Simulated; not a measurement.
# Cu4Si2Mg2S7, PBE +U: a self-consistent calculation at fixed positions

Program: an electronic-structure code (development build), plane waves with its own PAW datasets. The cell is a crystal's, with a point defect. It was generated, and needn't be a real material.

## Input

Lengths are in Å, energies in eV and positions fractional. Keys for the starting density, mixing and convergence are left out.

```yaml
crystal:
  lattice:
    - [7.488708, 0.057081, -0.115592]
    - [0.048665, 6.254227, 0.032428]
    - [-0.094439, 0.031075, 6.26545]
  atoms:
    - { symbol: Cu, position: [0.249145, 0.169373, 0.481837], spin: 1.0 }
    - { symbol: Cu, position: [0.255239, 0.827032, 0.999949], spin: 1.0 }
    - { symbol: Cu, position: [0.739926, 0.204002, 0.525102], spin: 1.0 }
    - { symbol: Cu, position: [0.746116, 0.791296, 0.017135], spin: 1.0 }
    - { symbol: Si, position: [0.99189, 0.33472, 0.914893], spin: 0.0 }
    - { symbol: Si, position: [0.515039, 0.662509, 0.489597], spin: 0.0 }
    - { symbol: Mg, position: [0.987123, 0.663049, 0.511663], spin: 0.0 }
    - { symbol: Mg, position: [0.483013, 0.341188, 0.980628], spin: 0.0 }
    - { symbol: S, position: [0.261121, 0.816296, 0.628771], spin: 0.0 }
    - { symbol: S, position: [0.781387, 0.175946, 0.144253], spin: 0.0 }
    - { symbol: S, position: [0.757996, 0.843159, 0.609383], spin: 0.0 }
    - { symbol: S, position: [0.021309, 0.333336, 0.630891], spin: 0.0 }
    - { symbol: S, position: [0.509295, 0.682251, 0.178724], spin: 0.0 }
    - { symbol: S, position: [0.986975, 0.639538, 0.104939], spin: 0.0 }
    - { symbol: S, position: [0.500096, 0.372617, 0.602361], spin: 0.0 }
kpoints:
  mp_grid: { grid: [3, 3, 3], shift: [0.5, 0.5, 0.0] }
magnetization:
  spin_polarized: true
scf:
  occupations: { method: gaussian, width: 0.0104 }
  lower_state_search: "off"
hamiltonian:
  pseudopotentials: { kind: paw }
  xc: pbe
  hubbard:
    projectors: all-electron-ortho-atomic
    sites: [{ species: Cu, l: d, u_eff: 1.14 }]
total_charge: 1
basis:
  ecutwfc: 420
```

## Result

- Free energy: -37944.1627 eV per cell, -2529.6108 eV per atom (its zero depends on the PAW datasets)
- Energy extrapolated to zero smearing: -37944.1627 eV per cell
- Valence electrons: 145
- k-points at the start of the run: 14
- Spin: collinear
- Total spin moment of the cell: about 0.9 μB

Electrons near each atom are the smooth valence density's integral over a sphere (radii in Å: Cu 1.40, Si 1.40, Mg 1.40, S 1.32). The spheres may overlap, only waves up to 11 Å⁻¹ are summed, and the values aren't ionic charges. The spin moments are the program's own, from other spheres that don't overlap.

| Atom | Electrons | Spin moment, μB |
|---|---|---|
| Cu 1 | 18.45 | 0.01 |
| Cu 2 | 18.37 | 0.02 |
| Cu 3 | 18.77 | 0.01 |
| Cu 4 | 18.80 | 0.05 |
| Si 5 | 3.94 | 0.04 |
| Si 6 | 4.30 | 0.00 |
| Mg 7 | 9.53 | 0.00 |
| Mg 8 | 8.83 | 0.02 |
| S 9 | 5.41 | 0.01 |
| S 10 | 5.26 | 0.06 |
| S 11 | 5.50 | 0.00 |
| S 12 | 5.93 | 0.02 |
| S 13 | 5.73 | 0.01 |
| S 14 | 5.53 | 0.04 |
| S 15 | 5.78 | 0.01 |

Long-wave Fourier components of the smooth valence density, as its integral over the cell times exp(-iG·r), in electrons:

| h k l | d, Å | Re | Im |
|---|---|---|---|
| 1 0 0 | 7.485 | -1.08 | 5.50 |
| 0 0 1 | 6.263 | -5.67 | 3.76 |
| 0 1 0 | 6.253 | 9.80 | 5.32 |
| 1 0 -1 | 4.878 | -11.5 | -0.39 |
| 1 1 0 | 4.836 | 1.68 | 3.66 |
| 1 -1 0 | 4.763 | -2.02 | -12.5 |
| 1 0 1 | 4.733 | -7.58 | 3.27 |
| 0 1 1 | 4.449 | 4.28 | 44.3 |
| 0 1 -1 | 4.402 | -7.37 | 45.8 |
| 1 1 -1 | 3.850 | 6.69 | -3.67 |
| 1 -1 -1 | 3.842 | 3.59 | 5.97 |
| 1 1 1 | 3.807 | 2.03 | 2.58 |
| 2 0 0 | 3.743 | -41.3 | 2.15 |
| 1 -1 1 | 3.742 | 6.38 | -1.75 |

This state isn't known to be the ground state.
